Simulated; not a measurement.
# Rh3CaB2, a composed functional: a self-consistent calculation at fixed positions

Program: an electronic-structure code (development build), plane waves with its own PAW datasets. The cell is strained, with displaced atoms. It was generated, and needn't be a real material.

## Input

Lengths are in Å, energies in eV and positions fractional. Keys for the starting density, mixing and convergence are left out.

```yaml
crystal:
  lattice:
    - [5.738127, -0.011522, -0.03103]
    - [-2.879042, 4.905739, 0.020719]
    - [-0.016317, 0.00316, 2.944885]
  atoms:
    - { symbol: Rh, position: [0.48257, 0.98917, 0.072132] }
    - { symbol: Rh, position: [0.495592, 0.443168, 0.057772] }
    - { symbol: Rh, position: [0.050387, 0.53491, 0.006548] }
    - { symbol: Ca, position: [0.015543, 0.009062, 0.491832] }
    - { symbol: B, position: [0.356234, 0.653165, 0.447601] }
    - { symbol: B, position: [0.644197, 0.311763, 0.538427] }
kpoints:
  mp_grid: { grid: [2, 2, 4], shift: [0, 0, 0] }
magnetization:
  spin_polarized: false
scf:
  occupations: { method: fermi_dirac }
hamiltonian:
  pseudopotentials: { kind: paw }
  xc:
    exchange: pbe
    correlation: pbe
    exx: { coeff: 0.15, omega: 0.269 }
basis:
  ecutwfc: 420
```

## Result

The hybrid ran on the mesh above. Its free energy and density were then corrected to a 4×4×6 mesh, by adding the change that a PBE run showed between the two meshes.

- Free energy: -21343.7104 eV per cell, -3557.2851 eV per atom (its zero depends on the PAW datasets)
- Valence electrons: 67
- k-points at the start of the run: 12
- Spin: not polarised

Electrons near each atom are the smooth valence density's integral over a sphere (radii in Å: Rh 1.40, Ca 1.40, B 1.15). The spheres may overlap, only waves up to 11 Å⁻¹ are summed, and the values aren't ionic charges.

| Atom | Electrons |
|---|---|
| Rh 1 | 16.74 |
| Rh 2 | 16.78 |
| Rh 3 | 16.53 |
| Ca 4 | 8.52 |
| B 5 | 3.15 |
| B 6 | 3.11 |

Long-wave Fourier components of the smooth valence density, as its integral over the cell times exp(-iG·r), in electrons:

| h k l | d, Å | Re | Im |
|---|---|---|---|
| 1 -1 0 | 4.960 | -8.98 | -3.95 |
| 1 0 0 | 4.943 | -9.90 | -7.17 |
| 0 1 0 | 4.900 | -7.42 | -1.58 |
| 0 0 1 | 2.945 | 21.8 | -9.33 |
| 2 -1 0 | 2.869 | -1.55 | 7.83 |
| 1 -2 0 | 2.844 | -0.43 | 7.59 |
| 1 1 0 | 2.834 | -1.90 | 6.69 |
| 1 -1 -1 | 2.544 | -12.6 | -3.14 |
| 1 0 -1 | 2.539 | -10.5 | -10.3 |
| 0 1 1 | 2.526 | -12.9 | -0.76 |
| 0 1 -1 | 2.522 | -12.3 | 0.66 |
| 1 0 1 | 2.521 | -12.7 | 3.14 |
| 1 -1 1 | 2.521 | -13.8 | -1.02 |
| 2 -2 0 | 2.480 | 27.9 | -6.66 |

This state isn't known to be the ground state.
